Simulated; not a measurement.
# Os2Cl4, LDA: a self-consistent calculation at fixed positions

Program: an electronic-structure code (development build), plane waves with its own PAW datasets. The cell is a known structure type with other elements put in, at an estimated volume. It was generated, and needn't be a real material.

## Input

Lengths are in Å, energies in eV and positions fractional. Keys for the starting density, mixing and convergence are left out.

```yaml
crystal:
  lattice:
    - [3.67325927, 0.0, 6.05724969]
    - [-1.83663014, 3.18114035, 0.0]
    - [3.67325927, 0.0, -6.05724969]
  atoms:
    - { symbol: Os, position: [0.0, 0.0, 0.0] }
    - { symbol: Os, position: [0.5, 0.0, 0.5] }
    - { symbol: Cl, position: [0.4524, 0.3333, 0.2143] }
    - { symbol: Cl, position: [0.9524, 0.3333, 0.7143] }
    - { symbol: Cl, position: [0.0476, 0.6667, 0.2857] }
    - { symbol: Cl, position: [0.5476, 0.6667, 0.7857] }
kpoints:
  mp_grid: { grid: [3, 6, 3], shift: [0.0, 0.5, 0.0] }
magnetization:
  spin_polarized: true
  magnetic_field: 74.49
scf:
  occupations: { method: fermi_dirac }
hamiltonian:
  pseudopotentials: { kind: paw }
  xc: lda
basis:
  ecutwfc: 420
```

## Result

- Free energy: -26409.9897 eV per cell, -4401.6650 eV per atom (its zero depends on the PAW datasets)
- Energy extrapolated to zero smearing: -26409.9596 eV per cell
- Valence electrons: 60
- k-points at the start of the run: 27
- Spin: collinear, with every site's spin moment under 0.01 μB

Electrons near each atom are the smooth valence density's integral over a sphere (radii in Å: Os 1.40, Cl 1.28). The spheres may overlap, only waves up to 11 Å⁻¹ are summed, and the values aren't ionic charges.

| Atom | Electrons |
|---|---|
| Os 1 | 14.52 |
| Os 2 | 14.52 |
| Cl 3 | 6.14 |
| Cl 4 | 6.14 |
| Cl 5 | 6.14 |
| Cl 6 | 6.14 |

Long-wave Fourier components of the smooth valence density, as its integral over the cell times exp(-iG·r), in electrons:

| h k l | d, Å | Re | Im |
|---|---|---|---|
| 1 0 -1 | 6.057 | 29.2 | 0.00 |
| 0 1 0 | 3.181 | 11.8 | 0.00 |
| 1 -1 1 | 3.181 | 11.8 | 0.00 |
| 1 0 1 | 3.181 | 11.8 | 0.00 |
| 2 0 -2 | 3.029 | 4.76 | 0.00 |
| 1 1 -1 | 2.816 | 5.78 | 0.00 |
| 1 -1 -1 | 2.816 | 27.1 | 0.00 |
| 0 1 -2 | 2.816 | 27.1 | 0.00 |
| 2 -1 0 | 2.816 | 5.79 | 0.00 |
| 0 0 2 | 2.816 | 5.78 | 0.00 |
| 2 0 0 | 2.816 | 27.1 | 0.00 |
| 2 1 -2 | 2.193 | 14.8 | 0.00 |
| 2 -1 -2 | 2.193 | 16.5 | 0.00 |
| 1 1 -3 | 2.193 | 16.5 | 0.00 |

This state isn't known to be the ground state.
